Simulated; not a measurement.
# NaCd4Sb3, PBE with spin-orbit coupling: a self-consistent calculation at fixed positions

Program: an electronic-structure code (development build), plane waves with its own PAW datasets. The cell is a known structure type with other elements put in, then strained and with its atoms displaced. It was generated, and needn't be a real material.

## Input

Lengths are in Å, energies in eV and positions fractional. Keys for the starting density, mixing and convergence are left out.

```yaml
crystal:
  lattice:
    - [2.335686, 4.075252, -0.004496]
    - [-2.442863, 4.13713, 0.029066]
    - [-0.048862, -2.701708, 11.853671]
  atoms:
    - { symbol: Na, position: [0.546553, 0.498231, 0.519189] }
    - { symbol: Cd, position: [0.109936, 0.056839, 0.264382] }
    - { symbol: Cd, position: [0.959922, 0.89902, 0.723103] }
    - { symbol: Cd, position: [0.338583, 0.295516, 0.905157] }
    - { symbol: Cd, position: [0.645605, 0.770112, 0.123418] }
    - { symbol: Sb, position: [0.266059, 0.15673, 0.679848] }
    - { symbol: Sb, position: [0.753917, 0.765745, 0.329549] }
    - { symbol: Sb, position: [0.994685, 0.995201, 0.992327] }
kpoints:
  mp_grid: { grid: [5, 4, 2], shift: [0.0, 0.5, 0.5] }
magnetization:
  noncollinear: true
  spin_orbit: true
scf:
  occupations: { method: fermi_dirac }
hamiltonian:
  pseudopotentials: { kind: paw_fr }
  xc: pbe
basis:
  ecutwfc: 420
```

## Result

- Free energy: -53975.5581 eV per cell, -6746.9448 eV per atom (its zero depends on the PAW datasets)
- Energy extrapolated to zero smearing: -53975.5445 eV per cell
- Valence electrons: 134
- k-points at the start of the run: 20
- Spin: spinor wavefunctions, with every site's spin moment under 0.01 μB

Electrons near each atom are the smooth valence density's integral over a sphere (radii in Å: Na 1.40, Cd 1.40, Sb 1.40). The spheres may overlap, only waves up to 11 Å⁻¹ are summed, and the values aren't ionic charges.

| Atom | Electrons |
|---|---|
| Na 1 | 8.17 |
| Cd 2 | 18.75 |
| Cd 3 | 18.81 |
| Cd 4 | 18.76 |
| Cd 5 | 18.82 |
| Sb 6 | 13.31 |
| Sb 7 | 13.30 |
| Sb 8 | 13.16 |

Long-wave Fourier components of the smooth valence density, as its integral over the cell times exp(-iG·r), in electrons:

| h k l | d, Å | Re | Im |
|---|---|---|---|
| 0 0 1 | 11.861 | 17.6 | -0.75 |
| 0 0 2 | 5.930 | -21.9 | -3.74 |
| 0 1 0 | 4.155 | 36.3 | 6.45 |
| 1 1 -1 | 4.075 | 24.4 | -0.21 |
| 1 0 0 | 4.052 | 12.6 | -4.51 |
| 0 1 -1 | 4.052 | -13.3 | -1.45 |
| 1 1 0 | 4.005 | -8.88 | -2.78 |
| 1 0 -1 | 3.988 | -20.7 | -7.66 |
| 0 0 3 | 3.954 | 22.9 | 7.59 |
| 0 1 1 | 3.803 | 30.9 | -5.17 |
| 1 1 -2 | 3.719 | 25.3 | 7.36 |
| 1 0 1 | 3.698 | 21.2 | -0.81 |
| 0 1 -2 | 3.578 | -44.2 | 0.02 |
| 1 1 1 | 3.565 | -37.6 | 14.4 |

This state isn't known to be the ground state.
